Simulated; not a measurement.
# AlGa2Mn2, a composed functional: a self-consistent calculation at fixed positions

Program: an electronic-structure code (development build), plane waves with its own PAW datasets. The cell is a known structure type with other elements put in, at an estimated volume. It was generated, and needn't be a real material.

## Input

Lengths are in Å, energies in eV and positions fractional. Keys for the starting density, mixing and convergence are left out.

```yaml
crystal:
  lattice:
    - [3.313946, 0.0, 0.0]
    - [1.656973, -6.287418, 0.0]
    - [0.0, 0.0, -3.279899]
  atoms:
    - { symbol: Al, position: [0.0, 0.0, 0.0] }
    - { symbol: Ga, position: [0.209, 0.582, 0.0] }
    - { symbol: Ga, position: [0.791, 0.418, 0.0] }
    - { symbol: Mn, position: [0.355, 0.29, 0.5] }
    - { symbol: Mn, position: [0.645, 0.71, 0.5] }
kpoints:
  mp_grid: { grid: [6, 3, 6], shift: [0.5, 0.0, 0.0] }
magnetization:
  spin_polarized: false
scf:
  occupations: { method: fermi_dirac }
  lower_state_search: "off"
hamiltonian:
  pseudopotentials: { kind: paw }
  xc: { exchange: slater, correlation: pbe }
basis:
  ecutwfc: 420
```

## Result

- Free energy: -15471.3819 eV per cell, -3094.2764 eV per atom (its zero depends on the PAW datasets)
- Energy extrapolated to zero smearing: -15471.2810 eV per cell
- Valence electrons: 59
- k-points at the start of the run: 36
- Spin: not polarised

Electrons near each atom are the smooth valence density's integral over a sphere (radii in Å: Al 1.40, Ga 1.40, Mn 1.40). The spheres may overlap, only waves up to 11 Å⁻¹ are summed, and the values aren't ionic charges.

| Atom | Electrons |
|---|---|
| Al 1 | 1.87 |
| Ga 2 | 13.64 |
| Ga 3 | 13.64 |
| Mn 4 | 14.68 |
| Mn 5 | 14.68 |

Long-wave Fourier components of the smooth valence density, as its integral over the cell times exp(-iG·r), in electrons:

| h k l | d, Å | Re | Im |
|---|---|---|---|
| 0 1 0 | 6.287 | -25.3 | 0.00 |
| 0 0 1 | 3.280 | -2.24 | 0.00 |
| 1 0 0 | 3.204 | -7.88 | 0.00 |
| 1 1 0 | 3.204 | -7.88 | 0.00 |
| 0 2 0 | 3.144 | -8.54 | 0.00 |
| 0 1 1 | 2.908 | -10.1 | 0.00 |
| 0 1 -1 | 2.908 | -10.1 | 0.00 |
| 1 2 0 | 2.600 | 5.83 | 0.00 |
| 1 -1 0 | 2.600 | 5.83 | 0.00 |
| 1 0 1 | 2.292 | 14.2 | 0.00 |
| 1 0 -1 | 2.292 | 14.2 | 0.00 |
| 1 1 1 | 2.292 | 14.2 | 0.00 |
| 1 1 -1 | 2.292 | 14.2 | 0.00 |
| 0 2 1 | 2.270 | 22.5 | 0.00 |

This state isn't known to be the ground state.
